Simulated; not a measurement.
# SeBeO4, a composed functional: a self-consistent calculation at fixed positions

Program: an electronic-structure code (development build), plane waves with its own PAW datasets. The cell is a known structure type with other elements put in, at an estimated volume, with no exact symmetry. It was generated, and needn't be a real material.

## Input

Lengths are in Å, energies in eV and positions fractional. Keys for the starting density, mixing and convergence are left out.

```yaml
crystal:
  lattice:
    - [0.00358353, 4.57949874, -0.00203759]
    - [4.57682359, 0.00358353, -0.00088339]
    - [2.29088209, 2.29310655, -3.51483845]
  atoms:
    - { symbol: Se, position: [0.972101, 0.006439, 0.014232] }
    - { symbol: Be, position: [0.750407, 0.267285, 0.521636] }
    - { symbol: O, position: [0.345681, 0.991236, 0.756919] }
    - { symbol: O, position: [0.006577, 0.112492, 0.289527] }
    - { symbol: O, position: [0.891203, 0.241601, 0.748349] }
    - { symbol: O, position: [0.738186, 0.634035, 0.261016] }
kpoints:
  mp_grid: { grid: [5, 5, 5], shift: [0.0, 0.5, 0.5] }
magnetization:
  spin_polarized: false
scf:
  occupations: { method: cold, width: 0.2039 }
  lower_state_search: "off"
hamiltonian:
  pseudopotentials: { kind: paw }
  xc:
    exchange: { pbe: { weight: 1.0, kappa: 0.972, mu: 0.1305 } }
    correlation: { pbe: { weight: 1.0, beta: 0.0313 } }
basis:
  ecutwfc: 420
```

## Result

- Free energy: -7773.4268 eV per cell, -1295.5711 eV per atom (its zero depends on the PAW datasets)
- Energy extrapolated to zero smearing: -7773.4268 eV per cell
- Valence electrons: 42
- k-points at the start of the run: 63
- Spin: not polarised

Electrons near each atom are the smooth valence density's integral over a sphere (radii in Å: Se 1.40, Be 1.31, O 0.95). The spheres may overlap, only waves up to 11 Å⁻¹ are summed, and the values aren't ionic charges.

| Atom | Electrons |
|---|---|
| Se 1 | 20.13 |
| Be 2 | 5.16 |
| O 3 | 5.95 |
| O 4 | 5.83 |
| O 5 | 6.32 |
| O 6 | 6.09 |

Long-wave Fourier components of the smooth valence density, as its integral over the cell times exp(-iG·r), in electrons:

| h k l | d, Å | Re | Im |
|---|---|---|---|
| 1 0 1 | 3.838 | 16.2 | -3.79 |
| 0 1 1 | 3.836 | 16.8 | 4.83 |
| 1 0 0 | 3.835 | 17.4 | 6.66 |
| 0 1 0 | 3.834 | 17.6 | -5.51 |
| 0 0 1 | 3.513 | 9.34 | -0.76 |
| 1 1 1 | 3.240 | 10.7 | 2.15 |
| 1 -1 0 | 3.235 | 11.9 | 2.36 |
| 1 1 2 | 2.383 | 10.6 | 11.2 |
| 1 1 0 | 2.381 | 9.88 | -10.1 |
| 1 -1 1 | 2.380 | 7.99 | -9.80 |
| 1 -1 -1 | 2.379 | 7.93 | 12.6 |
| 2 0 1 | 2.290 | 0.32 | 1.95 |
| 0 2 1 | 2.288 | 1.96 | -0.60 |
| 1 0 2 | 2.086 | 4.63 | -1.21 |

This state isn't known to be the ground state.
